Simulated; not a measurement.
# Cr2HgS4, PBE: a self-consistent calculation at fixed positions

Program: an electronic-structure code (development build), plane waves with its own PAW datasets. The cell is a known structure type with other elements put in, then strained and with its atoms displaced. It was generated, and needn't be a real material.

## Input

Lengths are in Å, energies in eV and positions fractional. Keys for the starting density, mixing and convergence are left out.

```yaml
crystal:
  lattice:
    - [-0.160838, 5.467788, -0.044728]
    - [5.45573, -0.160838, 0.166095]
    - [2.492186, 2.695285, -4.902962]
  atoms:
    - { symbol: Cr, position: [0.538315, 0.418938, 0.012687] }
    - { symbol: Hg, position: [0.958127, 0.033845, 0.037747] }
    - { symbol: Cr, position: [0.747124, 0.217676, 0.536096] }
    - { symbol: S, position: [0.408834, 0.385057, 0.751996] }
    - { symbol: S, position: [0.5929, 0.129736, 0.249374] }
    - { symbol: S, position: [0.883584, 0.812642, 0.754173] }
    - { symbol: S, position: [0.221359, 0.608353, 0.252086] }
kpoints:
  mp_grid: { grid: [4, 4, 4], shift: [0.0, 0.5, 0.5] }
magnetization:
  spin_polarized: false
scf:
  occupations: { method: fermi_dirac }
  lower_state_search: "off"
hamiltonian:
  pseudopotentials: { kind: paw }
  xc: pbe
basis:
  ecutwfc: 420
```

## Result

- Free energy: -24174.6403 eV per cell, -3453.5200 eV per atom (its zero depends on the PAW datasets)
- Energy extrapolated to zero smearing: -24174.4856 eV per cell
- Valence electrons: 72
- k-points at the start of the run: 32
- Spin: not polarised

Electrons near each atom are the smooth valence density's integral over a sphere (radii in Å: Cr 1.40, Hg 1.40, S 1.32). The spheres may overlap, only waves up to 11 Å⁻¹ are summed, and the values aren't ionic charges.

| Atom | Electrons |
|---|---|
| Cr 1 | 14.46 |
| Hg 2 | 18.88 |
| Cr 3 | 13.16 |
| S 4 | 5.60 |
| S 5 | 6.28 |
| S 6 | 5.30 |
| S 7 | 5.17 |

Long-wave Fourier components of the smooth valence density, as its integral over the cell times exp(-iG·r), in electrons:

| h k l | d, Å | Re | Im |
|---|---|---|---|
| 0 0 1 | 4.956 | 16.5 | -2.17 |
| 0 1 0 | 4.897 | 6.01 | -19.9 |
| 1 0 1 | 4.811 | 0.26 | -4.73 |
| 1 0 0 | 4.755 | 0.89 | 17.2 |
| 0 1 1 | 4.652 | 2.76 | -1.42 |
| 1 -1 0 | 3.971 | 11.2 | 0.80 |
| 1 1 1 | 3.747 | 13.9 | -1.83 |
| 1 -1 1 | 3.185 | 31.1 | 2.38 |
| 1 1 0 | 3.037 | 31.5 | 15.4 |
| 1 -1 -1 | 3.020 | 23.6 | -6.85 |
| 1 1 2 | 2.943 | 28.4 | -15.7 |
| 0 1 -1 | 2.904 | 1.65 | 4.17 |
| 1 0 2 | 2.845 | 8.97 | 9.92 |
| 1 0 -1 | 2.810 | 4.88 | -2.75 |

This state isn't known to be the ground state.
